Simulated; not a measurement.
# YB, r2SCAN: a self-consistent calculation at fixed positions

Program: an electronic-structure code (development build), plane waves with its own PAW datasets. The cell is a known structure type with other elements put in, at an estimated volume. It was generated, and needn't be a real material.

## Input

Lengths are in Å, energies in eV and positions fractional. Keys for the starting density, mixing and convergence are left out.

```yaml
crystal:
  lattice:
    - [0.0, 2.832139, 2.832139]
    - [2.832139, 0.0, 2.832139]
    - [2.832139, 2.832139, 0.0]
  atoms:
    - { symbol: "Y", position: [0.0, 0.0, 0.0] }
    - { symbol: B, position: [0.5, 0.5, 0.5] }
kpoints:
  mp_grid: { grid: [6, 6, 6], shift: [0.0, 0.0, 0.0] }
magnetization:
  spin_polarized: false
scf:
  occupations: { method: fermi_dirac, width: 0.061 }
  lower_state_search: "off"
hamiltonian:
  pseudopotentials: { kind: paw }
  xc: r2scan
basis:
  ecutwfc: 500
```

## Result

- Free energy: -4015.4986 eV per cell, -2007.7493 eV per atom (its zero depends on the PAW datasets)
- Energy extrapolated to zero smearing: -4015.4760 eV per cell
- Valence electrons: 14
- k-points at the start of the run: 16
- Spin: not polarised

Electrons near each atom are the smooth valence density's integral over a sphere (radii in Å: Y 1.40, B 1.15). The spheres may overlap, only waves up to 11 Å⁻¹ are summed, and the values aren't ionic charges.

| Atom | Electrons |
|---|---|
| Y 1 | 8.72 |
| B 2 | 2.35 |

Long-wave Fourier components of the smooth valence density, as its integral over the cell times exp(-iG·r), in electrons:

| h k l | d, Å | Re | Im |
|---|---|---|---|
| 0 1 0 | 3.270 | 4.15 | 0.00 |
| 1 0 0 | 3.270 | 4.15 | 0.00 |
| 0 0 1 | 3.270 | 4.15 | 0.00 |
| 1 1 1 | 3.270 | 4.15 | 0.00 |
| 0 1 1 | 2.832 | 6.01 | 0.00 |
| 1 0 1 | 2.832 | 6.01 | 0.00 |
| 1 1 0 | 2.832 | 6.01 | 0.00 |
| 0 1 -1 | 2.003 | 3.26 | 0.00 |
| 1 0 -1 | 2.003 | 3.26 | 0.00 |
| 1 1 2 | 2.003 | 3.26 | 0.00 |
| 1 2 1 | 2.003 | 3.26 | 0.00 |
| 1 -1 0 | 2.003 | 3.26 | 0.00 |
| 2 1 1 | 2.003 | 3.26 | 0.00 |
| 0 2 1 | 1.708 | 1.85 | 0.00 |

This state isn't known to be the ground state.
